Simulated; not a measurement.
# Zn2Bi6, PBE: a self-consistent calculation at fixed positions

Program: an electronic-structure code (development build), plane waves with its own PAW datasets. The cell is a known structure type with other elements put in, then strained and with its atoms displaced. It was generated, and needn't be a real material.

## Input

Lengths are in Å, energies in eV and positions fractional. Keys for the starting density, mixing and convergence are left out.

```yaml
crystal:
  lattice:
    - [3.405478, 6.015103, 0.001481]
    - [-3.366025, 5.992325, -0.003434]
    - [0.003768, -0.000864, 5.167928]
  atoms:
    - { symbol: Zn, position: [0.335455, 0.343585, 0.240058] }
    - { symbol: Zn, position: [0.644206, 0.657076, 0.778918] }
    - { symbol: Bi, position: [0.833193, 0.835075, 0.2757] }
    - { symbol: Bi, position: [0.143611, 0.693209, 0.761453] }
    - { symbol: Bi, position: [0.318691, 0.846211, 0.244501] }
    - { symbol: Bi, position: [0.153048, 0.181878, 0.771699] }
    - { symbol: Bi, position: [0.832277, 0.323693, 0.261724] }
    - { symbol: Bi, position: [0.654553, 0.182618, 0.733093] }
kpoints:
  mp_grid: { grid: [3, 3, 4], shift: [0.0, 0.0, 0.0] }
magnetization:
  spin_polarized: false
scf:
  occupations: { method: fermi_dirac }
  lower_state_search: "off"
hamiltonian:
  pseudopotentials: { kind: paw }
  xc: pbe
basis:
  ecutwfc: 420
```

## Result

- Free energy: -81015.1108 eV per cell, -10126.8889 eV per atom (its zero depends on the PAW datasets)
- Energy extrapolated to zero smearing: -81015.0483 eV per cell
- Valence electrons: 114
- k-points at the start of the run: 19
- Spin: not polarised

Electrons near each atom are the smooth valence density's integral over a sphere (radii in Å: Zn 1.40, Bi 1.40). The spheres may overlap, only waves up to 11 Å⁻¹ are summed, and the values aren't ionic charges.

| Atom | Electrons |
|---|---|
| Zn 1 | 10.98 |
| Zn 2 | 10.98 |
| Bi 3 | 12.80 |
| Bi 4 | 12.82 |
| Bi 5 | 12.81 |
| Bi 6 | 12.80 |
| Bi 7 | 12.83 |
| Bi 8 | 12.84 |

Long-wave Fourier components of the smooth valence density, as its integral over the cell times exp(-iG·r), in electrons:

| h k l | d, Å | Re | Im |
|---|---|---|---|
| 1 1 0 | 6.004 | 5.69 | -0.15 |
| 1 0 0 | 5.915 | 2.76 | -0.18 |
| 0 1 0 | 5.881 | 1.80 | -1.16 |
| 0 0 1 | 5.168 | 1.38 | -0.17 |
| 1 1 -1 | 3.917 | -1.88 | -4.29 |
| 1 1 1 | 3.916 | -0.35 | -2.99 |
| 1 0 1 | 3.894 | -0.61 | -4.38 |
| 1 0 -1 | 3.890 | -1.10 | -3.66 |
| 0 1 -1 | 3.885 | -2.38 | 2.33 |
| 0 1 1 | 3.879 | -1.01 | -0.52 |
| 2 1 0 | 3.456 | -0.57 | 1.99 |
| 1 2 0 | 3.436 | -0.17 | 0.99 |
| 1 -1 0 | 3.386 | 0.66 | -2.45 |
| 2 2 0 | 3.002 | -33.8 | -1.55 |

This state isn't known to be the ground state.
